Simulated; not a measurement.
# Se2Sc2, a composed functional with spin-orbit coupling: a self-consistent calculation at fixed positions

Program: an electronic-structure code (development build), plane waves with its own PAW datasets. The cell is strained, with displaced atoms. It was generated, and needn't be a real material.

## Input

Lengths are in Å, energies in eV and positions fractional. Keys for the starting density, mixing and convergence are left out.

```yaml
crystal:
  lattice:
    - [-2.666608, -0.006727, 2.650752]
    - [2.648692, 0.005664, 2.632837]
    - [0.012391, 5.308853, -0.001063]
  atoms:
    - { symbol: Se, position: [0.931226, 0.005581, 0.527486] }
    - { symbol: Se, position: [0.586668, 0.522091, 0.010311] }
    - { symbol: Sc, position: [0.081358, 0.977844, 0.051649] }
    - { symbol: Sc, position: [0.481881, 0.399177, 0.532865] }
kpoints:
  mp_grid: { grid: [3, 3, 2], shift: [0, 0, 0] }
magnetization:
  noncollinear: true
  spin_orbit: true
scf:
  occupations: { method: methfessel_paxton, width: 0.0139 }
hamiltonian:
  pseudopotentials: { kind: paw_fr }
  xc:
    exchange: pbe
    correlation: pbe
    exx: { coeff: 0.108, omega: 0.244 }
basis:
  ecutwfc: 420
```

## Result

The hybrid ran on the mesh above. Its free energy and density were then corrected to a 5×5×4 mesh, by adding the change that a PBE run showed between the two meshes.

- Free energy: -15215.5867 eV per cell, -3803.8967 eV per atom (its zero depends on the PAW datasets)
- Valence electrons: 54
- k-points at the start of the run: 10
- Spin: spinor wavefunctions, with every site's spin moment under 0.01 μB

Electrons near each atom are the smooth valence density's integral over a sphere (radii in Å: Se 1.40, Sc 1.40). The spheres may overlap, only waves up to 11 Å⁻¹ are summed, and the values aren't ionic charges.

| Atom | Electrons |
|---|---|
| Se 1 | 15.49 |
| Se 2 | 15.37 |
| Sc 3 | 9.74 |
| Sc 4 | 9.95 |

Long-wave Fourier components of the smooth valence density, as the integral over the cell of the density times exp(-iG·r), in electrons:

| h k l | d, Å | Re | Im |
|---|---|---|---|
| 0 0 1 | 5.309 | -0.10 | 0.47 |
| 1 0 0 | 3.760 | -0.29 | 7.11 |
| 0 1 0 | 3.735 | 1.52 | -2.15 |
| 1 0 -1 | 3.074 | -6.48 | -0.35 |
| 1 0 1 | 3.063 | -9.07 | -1.92 |
| 0 1 1 | 3.059 | -9.49 | 6.08 |
| 0 1 -1 | 3.050 | -12.0 | 7.09 |
| 1 -1 0 | 2.658 | 27.6 | -5.73 |
| 0 0 2 | 2.654 | 29.0 | -10.4 |
| 1 1 0 | 2.642 | 26.3 | -0.61 |
| 1 -1 -1 | 2.381 | 1.28 | -8.59 |
| 1 -1 1 | 2.372 | -1.51 | -7.62 |
| 1 1 -1 | 2.365 | 1.80 | -14.6 |
| 1 1 1 | 2.365 | -2.69 | -14.0 |

This state isn't known to be the ground state.
